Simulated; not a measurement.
# F12Cu2Sn2, PBE +U: a self-consistent calculation at fixed positions

Program: an electronic-structure code (development build), plane waves with its own PAW datasets. The cell matches entry 1537437 of the Crystallography Open Database, at 0.969 times its volume per atom.

## Input

Lengths are in Å, energies in eV and positions fractional. Keys for the starting density, mixing and convergence are left out.

```yaml
crystal:
  lattice:
    - [0.0, 2.93038054, 9.11560277]
    - [5.07557978, 0.0, 0.0]
    - [0.0, -2.93039044, 4.55780139]
  atoms:
    - { symbol: F, position: [0.115, 0.306, 0.019] }
    - { symbol: F, position: [0.615, 0.806, 0.019] }
    - { symbol: F, position: [0.22, 0.799, 0.809] }
    - { symbol: F, position: [0.72, 0.299, 0.809] }
    - { symbol: F, position: [0.414, 0.395, 0.421] }
    - { symbol: F, position: [0.914, 0.895, 0.421] }
    - { symbol: F, position: [0.385, 0.194, 0.981] }
    - { symbol: F, position: [0.885, 0.694, 0.981] }
    - { symbol: F, position: [0.28, 0.701, 0.191] }
    - { symbol: F, position: [0.78, 0.201, 0.191] }
    - { symbol: F, position: [0.086, 0.105, 0.579] }
    - { symbol: F, position: [0.586, 0.605, 0.579] }
    - { symbol: Cu, position: [0.0, 0.5, 0.5] }
    - { symbol: Cu, position: [0.5, 0.0, 0.5] }
    - { symbol: Sn, position: [0.0, 0.0, 0.0] }
    - { symbol: Sn, position: [0.5, 0.5, 0.0] }
kpoints:
  mp_grid: { grid: [3, 4, 4], shift: [0.5, 0.0, 0.0] }
magnetization:
  spin_polarized: true
scf:
  occupations: { method: fermi_dirac }
hamiltonian:
  pseudopotentials: { kind: paw }
  xc: pbe
  hubbard:
    projectors: all-electron-ortho-atomic
    sites: [{ species: Cu, l: d, u_eff: 2.53 }]
basis:
  ecutwfc: 420
```

## Result

- Free energy: -34994.3134 eV per cell, -2187.1446 eV per atom (its zero depends on the PAW datasets)
- Energy extrapolated to zero smearing: -34994.2817 eV per cell
- Valence electrons: 150
- k-points at the start of the run: 26
- Spin: collinear
- Total spin moment of the cell: about 2.0 μB

Electrons near each atom are the smooth valence density's integral over a sphere (radii in Å: F 0.96, Cu 1.40, Sn 1.40). The spheres may overlap, only waves up to 11 Å⁻¹ are summed, and the values aren't ionic charges. The spin moments are the program's own, from other spheres that don't overlap.

| Atom | Electrons | Spin moment, μB |
|---|---|---|
| F 1 | 6.72 | 0.03 |
| F 2 | 6.72 | 0.03 |
| F 3 | 6.70 | 0.07 |
| F 4 | 6.70 | 0.07 |
| F 5 | 6.72 | 0.03 |
| F 6 | 6.72 | 0.03 |
| F 7 | 6.72 | 0.03 |
| F 8 | 6.72 | 0.03 |
| F 9 | 6.70 | 0.07 |
| F 10 | 6.70 | 0.07 |
| F 11 | 6.72 | 0.03 |
| F 12 | 6.72 | 0.03 |
| Cu 13 | 17.62 | 0.72 |
| Cu 14 | 17.62 | 0.72 |
| Sn 15 | 13.20 | 0.00 |
| Sn 16 | 13.20 | 0.00 |

Long-wave Fourier components of the smooth valence density, as its integral over the cell times exp(-iG·r), in electrons:

| h k l | d, Å | Re | Im |
|---|---|---|---|
| 2 0 1 | 4.558 | -11.5 | 0.00 |
| 0 0 1 | 4.185 | -0.29 | 0.00 |
| 1 1 0 | 4.185 | -0.35 | 0.00 |
| 1 -1 0 | 4.185 | -0.18 | 0.00 |
| 1 1 1 | 3.697 | 41.2 | 0.00 |
| 1 -1 1 | 3.697 | 41.2 | 0.00 |
| 2 0 0 | 3.697 | 41.4 | 0.00 |
| 2 0 2 | 2.698 | 48.9 | 0.00 |
| 3 1 1 | 2.698 | 49.1 | 0.00 |
| 3 -1 1 | 2.698 | 49.0 | 0.00 |
| 0 2 0 | 2.538 | 14.2 | 0.00 |
| 1 1 -1 | 2.538 | 14.3 | 0.00 |
| 1 -1 -1 | 2.538 | 14.3 | 0.00 |
| 3 1 2 | 2.322 | -21.4 | 0.00 |

This state isn't known to be the ground state.
